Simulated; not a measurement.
# O6WBa2Ni, r2SCAN: a self-consistent calculation at fixed positions

Program: an electronic-structure code (development build), plane waves with its own PAW datasets. The cell is strained, with displaced atoms. It was generated, and needn't be a real material.

## Input

Lengths are in Å, energies in eV and positions fractional. Keys for the starting density, mixing and convergence are left out.

```yaml
crystal:
  lattice:
    - [0.079536, 3.931732, 4.150587]
    - [4.116214, -0.009153, 4.239276]
    - [4.109106, 4.013313, -0.002045]
  atoms:
    - { symbol: O, position: [0.770131, 0.227242, 0.235779] }
    - { symbol: O, position: [0.225464, 0.775344, 0.231978] }
    - { symbol: O, position: [0.227931, 0.765752, 0.778688] }
    - { symbol: O, position: [0.765434, 0.225642, 0.773269] }
    - { symbol: O, position: [0.236682, 0.225974, 0.773457] }
    - { symbol: O, position: [0.777067, 0.766767, 0.218678] }
    - { symbol: W, position: [0.998399, 0.991777, 0.004649] }
    - { symbol: Ba, position: [0.247062, 0.253195, 0.249974] }
    - { symbol: Ba, position: [0.745801, 0.752377, 0.751778] }
    - { symbol: Ni, position: [0.499522, 0.508307, 0.49405] }
kpoints:
  mp_grid: { grid: [4, 4, 4], shift: [0.0, 0.0, 0.0] }
magnetization:
  spin_polarized: false
scf:
  occupations: { method: cold, width: 0.0222 }
  lower_state_search: "off"
hamiltonian:
  pseudopotentials: { kind: paw }
  xc: r2scan
basis:
  ecutwfc: 500
```

## Result

- Free energy: -31591.1089 eV per cell, -3159.1109 eV per atom (its zero depends on the PAW datasets)
- Energy extrapolated to zero smearing: -31591.1089 eV per cell
- Valence electrons: 88
- k-points at the start of the run: 36
- Spin: not polarised

Electrons near each atom are the smooth valence density's integral over a sphere (radii in Å: O 0.95, W 1.40, Ba 1.40, Ni 1.38). The spheres may overlap, only waves up to 11 Å⁻¹ are summed, and the values aren't ionic charges.

| Atom | Electrons |
|---|---|
| O 1 | 5.76 |
| O 2 | 5.83 |
| O 3 | 5.81 |
| O 4 | 5.79 |
| O 5 | 5.72 |
| O 6 | 5.79 |
| W 7 | 14.07 |
| Ba 8 | 7.37 |
| Ba 9 | 7.38 |
| Ni 10 | 17.17 |

Long-wave Fourier components of the smooth valence density, as its integral over the cell times exp(-iG·r), in electrons:

| h k l | d, Å | Re | Im |
|---|---|---|---|
| 0 1 0 | 4.747 | -1.13 | 1.33 |
| 0 0 1 | 4.741 | -0.69 | -0.90 |
| 1 1 1 | 4.736 | -2.19 | 0.46 |
| 1 0 0 | 4.614 | -1.47 | 0.04 |
| 1 1 0 | 4.194 | 24.5 | 0.56 |
| 0 1 1 | 4.072 | 24.5 | 0.76 |
| 1 0 1 | 3.976 | 24.5 | -0.47 |
| 1 2 1 | 2.953 | 18.4 | -0.61 |
| 0 1 -1 | 2.918 | 18.5 | -0.21 |
| 1 0 -1 | 2.891 | 18.3 | 0.52 |
| 1 1 2 | 2.871 | 18.0 | 1.18 |
| 2 1 1 | 2.854 | 17.7 | 0.22 |
| 1 -1 0 | 2.819 | 17.7 | -0.02 |
| 1 2 0 | 2.536 | -7.16 | 2.01 |

This state isn't known to be the ground state.
